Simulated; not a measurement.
# Sr2Co2Br8, r2SCAN: a self-consistent calculation at fixed positions

Program: an electronic-structure code (development build), plane waves with its own PAW datasets. The cell is a known structure type with other elements put in, at an estimated volume. It was generated, and needn't be a real material.

## Input

Lengths are in Å, energies in eV and positions fractional. Keys for the starting density, mixing and convergence are left out.

```yaml
crystal:
  lattice:
    - [0.0, 6.96898487, 0.0]
    - [6.96898487, 0.0, 0.0]
    - [3.48449293, 3.48449293, -7.76696842]
  atoms:
    - { symbol: Sr, position: [0.875, 0.625, 0.75] }
    - { symbol: Sr, position: [0.125, 0.375, 0.25] }
    - { symbol: Co, position: [0.375, 0.125, 0.75] }
    - { symbol: Co, position: [0.625, 0.875, 0.25] }
    - { symbol: Br, position: [0.1579, 0.2806, 0.9134] }
    - { symbol: Br, position: [0.7806, 0.9287, 0.4134] }
    - { symbol: Br, position: [0.4287, 0.806, 0.9134] }
    - { symbol: Br, position: [0.306, 0.6579, 0.4134] }
    - { symbol: Br, position: [0.8421, 0.7194, 0.0866] }
    - { symbol: Br, position: [0.2194, 0.0713, 0.5866] }
    - { symbol: Br, position: [0.5713, 0.194, 0.0866] }
    - { symbol: Br, position: [0.694, 0.3421, 0.5866] }
kpoints:
  mp_grid: { grid: [3, 3, 3], shift: [0.0, 0.0, 0.5] }
magnetization:
  spin_polarized: false
scf:
  occupations: { method: fermi_dirac }
  lower_state_search: "off"
hamiltonian:
  pseudopotentials: { kind: paw }
  xc: r2scan
basis:
  ecutwfc: 500
```

## Result

- Free energy: -39728.9377 eV per cell, -3310.7448 eV per atom (its zero depends on the PAW datasets)
- Energy extrapolated to zero smearing: -39728.5783 eV per cell
- Valence electrons: 110
- k-points at the start of the run: 6
- Spin: not polarised

Electrons near each atom are the smooth valence density's integral over a sphere (radii in Å: Sr 1.40, Co 1.39, Br 1.40). The spheres may overlap, only waves up to 11 Å⁻¹ are summed, and the values aren't ionic charges.

| Atom | Electrons |
|---|---|
| Sr 1 | 7.88 |
| Sr 2 | 7.88 |
| Co 3 | 16.73 |
| Co 4 | 16.73 |
| Br 5 | 6.16 |
| Br 6 | 6.16 |
| Br 7 | 6.16 |
| Br 8 | 6.16 |
| Br 9 | 6.16 |
| Br 10 | 6.16 |
| Br 11 | 6.16 |
| Br 12 | 6.16 |

Long-wave Fourier components of the smooth valence density, as its integral over the cell times exp(-iG·r), in electrons:

| h k l | d, Å | Re | Im |
|---|---|---|---|
| 0 1 1 | 6.358 | 17.0 | 0.00 |
| 1 0 1 | 6.358 | 17.0 | 0.00 |
| 0 1 0 | 6.358 | 17.0 | 0.00 |
| 1 0 0 | 6.358 | -17.0 | 0.00 |
| 1 1 0 | 4.161 | -41.6 | 0.00 |
| 1 1 2 | 4.161 | 41.6 | 0.00 |
| 1 -1 1 | 4.161 | 41.6 | 0.00 |
| 1 -1 -1 | 4.161 | -41.6 | 0.00 |
| 0 1 -1 | 4.156 | -19.0 | 0.00 |
| 1 0 -1 | 4.156 | -19.0 | 0.00 |
| 0 1 2 | 4.156 | -19.0 | 0.00 |
| 1 0 2 | 4.156 | 19.0 | 0.00 |
| 0 0 2 | 3.884 | -24.0 | 0.00 |
| 0 2 1 | 3.485 | 21.2 | 0.00 |

This state isn't known to be the ground state.
